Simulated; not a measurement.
# GeZn2P4, r2SCAN: a self-consistent calculation at fixed positions

Program: an electronic-structure code (development build), plane waves with its own PAW datasets. The cell is a crystal's, with a point defect. It was generated, and needn't be a real material.

## Input

Lengths are in Å, energies in eV and positions fractional. Keys for the starting density, mixing and convergence are left out.

```yaml
crystal:
  lattice:
    - [-0.022581, 5.368953, 0.008914]
    - [5.392955, -0.022581, 0.017314]
    - [2.668127, 2.664403, -5.244348]
  atoms:
    - { symbol: Ge, position: [0.518856, 0.5076, 0.980221] }
    - { symbol: Zn, position: [0.979493, 0.970243, 0.993827] }
    - { symbol: Zn, position: [0.748836, 0.242558, 0.500047] }
    - { symbol: P, position: [0.369846, 0.382915, 0.762622] }
    - { symbol: P, position: [0.618621, 0.098776, 0.256734] }
    - { symbol: P, position: [0.867115, 0.883681, 0.739791] }
    - { symbol: P, position: [0.130305, 0.62802, 0.236633] }
kpoints:
  mp_grid: { grid: [4, 4, 4], shift: [0.0, 0.0, 0.5] }
magnetization:
  spin_polarized: false
scf:
  occupations: { method: fermi_dirac }
  lower_state_search: "off"
hamiltonian:
  pseudopotentials: { kind: paw }
  xc: r2scan
total_charge: -2
basis:
  ecutwfc: 500
```

## Result

- Free energy: -13977.0403 eV per cell, -1996.7200 eV per atom (its zero depends on the PAW datasets)
- Energy extrapolated to zero smearing: -13976.9589 eV per cell
- Valence electrons: 60
- k-points at the start of the run: 32
- Spin: not polarised

Electrons near each atom are the smooth valence density's integral over a sphere (radii in Å: Ge 1.40, Zn 1.40, P 1.39). The spheres may overlap, only waves up to 11 Å⁻¹ are summed, and the values aren't ionic charges.

| Atom | Electrons |
|---|---|
| Ge 1 | 13.51 |
| Zn 2 | 11.87 |
| Zn 3 | 11.82 |
| P 4 | 4.70 |
| P 5 | 4.57 |
| P 6 | 4.88 |
| P 7 | 4.61 |

Long-wave Fourier components of the smooth valence density, as its integral over the cell times exp(-iG·r), in electrons:

| h k l | d, Å | Re | Im |
|---|---|---|---|
| 0 0 1 | 5.257 | 12.1 | 1.90 |
| 0 1 0 | 4.811 | -0.81 | -7.24 |
| 1 0 0 | 4.788 | -1.82 | 12.7 |
| 0 1 1 | 4.786 | -2.44 | 11.1 |
| 1 0 1 | 4.775 | -1.86 | -9.06 |
| 1 -1 0 | 3.821 | 10.7 | -0.07 |
| 1 1 1 | 3.789 | 10.0 | 2.94 |
| 1 -1 1 | 3.094 | 26.9 | 7.69 |
| 1 -1 -1 | 3.088 | 26.8 | -10.7 |
| 1 1 0 | 3.084 | 26.2 | 9.19 |
| 1 1 2 | 3.064 | 26.5 | -2.97 |
| 0 1 -1 | 2.947 | -2.02 | 11.3 |
| 1 0 -1 | 2.939 | -0.70 | -5.62 |
| 1 0 2 | 2.930 | -1.13 | 8.15 |

This state isn't known to be the ground state.
